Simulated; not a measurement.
# Lu, a composed functional: a self-consistent calculation at fixed positions

Program: an electronic-structure code (development build), plane waves with its own PAW datasets. The system is an isolated atom, molecule or cluster in a periodic box.

## Input

Lengths are in Å, energies in eV and positions fractional. Keys for the starting density, mixing and convergence are left out.

```yaml
crystal:
  lattice:
    - [11.074921, 0.0, 0.0]
    - [0.0, 11.327096, 0.0]
    - [0.0, 0.0, 10.858384]
  atoms:
    - { symbol: Lu, position: [0.5, 0.5, 0.5], spin: 1.0 }
kpoints:
  mp_grid: { grid: [1, 1, 1], shift: [0, 0, 0] }
magnetization:
  spin_polarized: true
scf:
  occupations: { method: gaussian, width: 0.0105 }
hamiltonian:
  pseudopotentials: { kind: paw }
  xc: { exchange: pbe, correlation: pbe, exx: { coeff: 0.357 } }
basis:
  ecutwfc: 420
```

## Result

- Free energy: -14724.9205 eV per cell, -14724.9205 eV per atom (its zero depends on the PAW datasets)
- Valence electrons: 25
- k-points at the start of the run: 1
- Spin: collinear
- Total spin moment of the cell: about 1.0 μB

Electrons near each atom are the smooth valence density's integral over a sphere (radii in Å: Lu 1.40). The spheres may overlap, only waves up to 11 Å⁻¹ are summed, and the values aren't ionic charges. The spin moments are the program's own, from other spheres that don't overlap.

| Atom | Electrons | Spin moment, μB |
|---|---|---|
| Lu 1 | 22.72 | 1.00 |

Long-wave Fourier components of the smooth valence density, as its integral over the cell times exp(-iG·r), in electrons:

| h k l | d, Å | Re | Im |
|---|---|---|---|
| 0 1 0 | 11.327 | -24.1 | 0.00 |
| 1 0 0 | 11.075 | -24.0 | 0.00 |
| 0 0 1 | 10.858 | -24.0 | 0.00 |
| 1 1 0 | 7.919 | 23.2 | 0.00 |
| 1 -1 0 | 7.919 | 23.2 | 0.00 |
| 0 1 1 | 7.838 | 23.2 | 0.00 |
| 0 1 -1 | 7.838 | 23.2 | 0.00 |
| 1 0 1 | 7.753 | 23.1 | 0.00 |
| 1 0 -1 | 7.753 | 23.1 | 0.00 |
| 1 1 1 | 6.398 | -22.4 | 0.00 |
| 1 1 -1 | 6.398 | -22.4 | 0.00 |
| 1 -1 1 | 6.398 | -22.4 | 0.00 |
| 1 -1 -1 | 6.398 | -22.4 | 0.00 |
| 0 2 0 | 5.663 | 21.9 | 0.00 |

This state isn't known to be the ground state.
